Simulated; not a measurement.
# Ba2CoO6W, LDA: a self-consistent calculation at fixed positions

Program: an electronic-structure code (development build), plane waves with its own PAW datasets. The cell is strained, with displaced atoms. It was generated, and needn't be a real material.

## Input

Lengths are in Å, energies in eV and positions fractional. Keys for the starting density, mixing and convergence are left out.

```yaml
crystal:
  lattice:
    - [-0.03141, 4.135068, 4.13627]
    - [4.204675, -0.035594, 4.140453]
    - [4.113247, 4.047823, 0.055834]
  atoms:
    - { symbol: Ba, position: [0.264437, 0.263038, 0.247368] }
    - { symbol: Ba, position: [0.752445, 0.746755, 0.761597] }
    - { symbol: Co, position: [0.991208, 0.007184, 0.027634] }
    - { symbol: O, position: [0.749833, 0.250262, 0.264148] }
    - { symbol: O, position: [0.268365, 0.731084, 0.264962] }
    - { symbol: O, position: [0.254884, 0.732965, 0.752481] }
    - { symbol: O, position: [0.723746, 0.271956, 0.754557] }
    - { symbol: O, position: [0.260767, 0.253431, 0.732443] }
    - { symbol: O, position: [0.73671, 0.73538, 0.263627] }
    - { symbol: W, position: [0.48786, 0.500227, 0.502391] }
kpoints:
  mp_grid: { grid: [4, 4, 4], shift: [0.5, 0.5, 0.5] }
magnetization:
  spin_polarized: true
  magnetic_field: 31.5
scf:
  occupations: { method: fermi_dirac }
hamiltonian:
  pseudopotentials: { kind: paw }
  xc: lda
basis:
  ecutwfc: 420
```

## Result

- Free energy: -30091.2079 eV per cell, -3009.1208 eV per atom (its zero depends on the PAW datasets)
- Energy extrapolated to zero smearing: -30091.1389 eV per cell
- Valence electrons: 87
- k-points at the start of the run: 32
- Spin: collinear
- Total spin moment of the cell: about 3.0 μB

Electrons near each atom are the smooth valence density's integral over a sphere (radii in Å: Ba 1.40, Co 1.39, O 0.95, W 1.40). The spheres may overlap, only waves up to 11 Å⁻¹ are summed, and the values aren't ionic charges. The spin moments are the program's own, from other spheres that don't overlap.

| Atom | Electrons | Spin moment, μB |
|---|---|---|
| Ba 1 | 7.37 | 0.00 |
| Ba 2 | 7.36 | 0.00 |
| Co 3 | 16.34 | 2.44 |
| O 4 | 5.64 | 0.10 |
| O 5 | 5.70 | 0.06 |
| O 6 | 5.61 | 0.06 |
| O 7 | 5.62 | 0.07 |
| O 8 | 5.66 | 0.07 |
| O 9 | 5.63 | 0.07 |
| W 10 | 13.12 | -0.01 |

Long-wave Fourier components of the smooth valence density, as its integral over the cell times exp(-iG·r), in electrons:

| h k l | d, Å | Re | Im |
|---|---|---|---|
| 0 1 0 | 4.819 | 1.14 | -0.69 |
| 1 0 0 | 4.814 | 1.42 | 0.07 |
| 1 1 1 | 4.766 | 3.13 | -2.95 |
| 0 0 1 | 4.680 | 2.99 | -2.32 |
| 0 1 1 | 4.173 | 22.7 | -2.83 |
| 1 1 0 | 4.110 | 23.2 | 1.86 |
| 1 0 1 | 4.108 | 23.1 | -0.33 |
| 1 -1 0 | 2.972 | 17.5 | 1.72 |
| 1 2 1 | 2.950 | 16.8 | -4.74 |
| 2 1 1 | 2.924 | 16.8 | -2.09 |
| 1 0 -1 | 2.907 | 16.4 | 3.73 |
| 0 1 -1 | 2.887 | 16.7 | 1.91 |
| 1 1 2 | 2.885 | 15.9 | -2.52 |
| 0 2 1 | 2.538 | 4.71 | -2.69 |

This state isn't known to be the ground state.
